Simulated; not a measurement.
# W2Ag4, a composed functional: a self-consistent calculation at fixed positions

Program: an electronic-structure code (development build), plane waves with its own PAW datasets. The cell is a known structure type with other elements put in, at an estimated volume. It was generated, and needn't be a real material.

## Input

Lengths are in Å, energies in eV and positions fractional. Keys for the starting density, mixing and convergence are left out.

```yaml
crystal:
  lattice:
    - [3.059034, 0.0, 0.0]
    - [-1.529517, 2.649205, 0.0]
    - [0.0, 0.0, 12.079549]
  atoms:
    - { symbol: W, position: [0.33333, 0.66667, 0.25] }
    - { symbol: W, position: [0.66666, 0.33333, 0.75] }
    - { symbol: Ag, position: [0.33333, 0.66667, 0.6211] }
    - { symbol: Ag, position: [0.66666, 0.33333, 0.1211] }
    - { symbol: Ag, position: [0.33333, 0.66667, 0.8789] }
    - { symbol: Ag, position: [0.66667, 0.33334, 0.3789] }
kpoints:
  mp_grid: { grid: [4, 4, 1], shift: [0, 0, 0] }
magnetization:
  spin_polarized: false
scf:
  occupations: { method: fermi_dirac, width: 0.0805 }
hamiltonian:
  pseudopotentials: { kind: paw }
  xc:
    exchange: pbe
    correlation: pbe
    exx: { coeff: 0.224, omega: 0.269 }
basis:
  ecutwfc: 420
```

## Result

The hybrid ran on the mesh above. Its free energy and density were then corrected to a 7×7×2 mesh, by adding the change that a PBE run showed between the two meshes.

- Free energy: -51129.9631 eV per cell, -8521.6605 eV per atom (its zero depends on the PAW datasets)
- Valence electrons: 104
- k-points at the start of the run: 4
- Spin: not polarised

Electrons near each atom are the smooth valence density's integral over a sphere (radii in Å: W 1.40, Ag 1.40). The spheres may overlap, only waves up to 11 Å⁻¹ are summed, and the values aren't ionic charges.

| Atom | Electrons |
|---|---|
| W 1 | 13.30 |
| W 2 | 13.30 |
| Ag 3 | 18.76 |
| Ag 4 | 18.76 |
| Ag 5 | 18.76 |
| Ag 6 | 18.76 |

Long-wave Fourier components of the smooth valence density, as its integral over the cell times exp(-iG·r), in electrons:

| h k l | d, Å | Re | Im |
|---|---|---|---|
| 0 0 2 | 6.040 | -20.3 | 0.00 |
| 0 0 4 | 3.020 | -35.6 | 0.00 |
| 0 1 0 | 2.649 | -29.0 | 0.00 |
| 1 0 0 | 2.649 | -29.0 | 0.00 |
| 1 -1 0 | 2.649 | -29.0 | 0.00 |
| 0 1 1 | 2.588 | -16.2 | 0.00 |
| 0 1 -1 | 2.588 | 16.2 | 0.00 |
| 1 0 1 | 2.588 | 16.2 | 0.00 |
| 1 0 -1 | 2.588 | -16.2 | 0.00 |
| 1 -1 1 | 2.588 | -16.2 | 0.00 |
| 1 -1 -1 | 2.588 | 16.2 | 0.00 |
| 0 1 2 | 2.426 | 4.54 | 0.00 |
| 0 1 -2 | 2.426 | 4.54 | 0.00 |
| 1 0 2 | 2.426 | 4.54 | 0.00 |

This state isn't known to be the ground state.
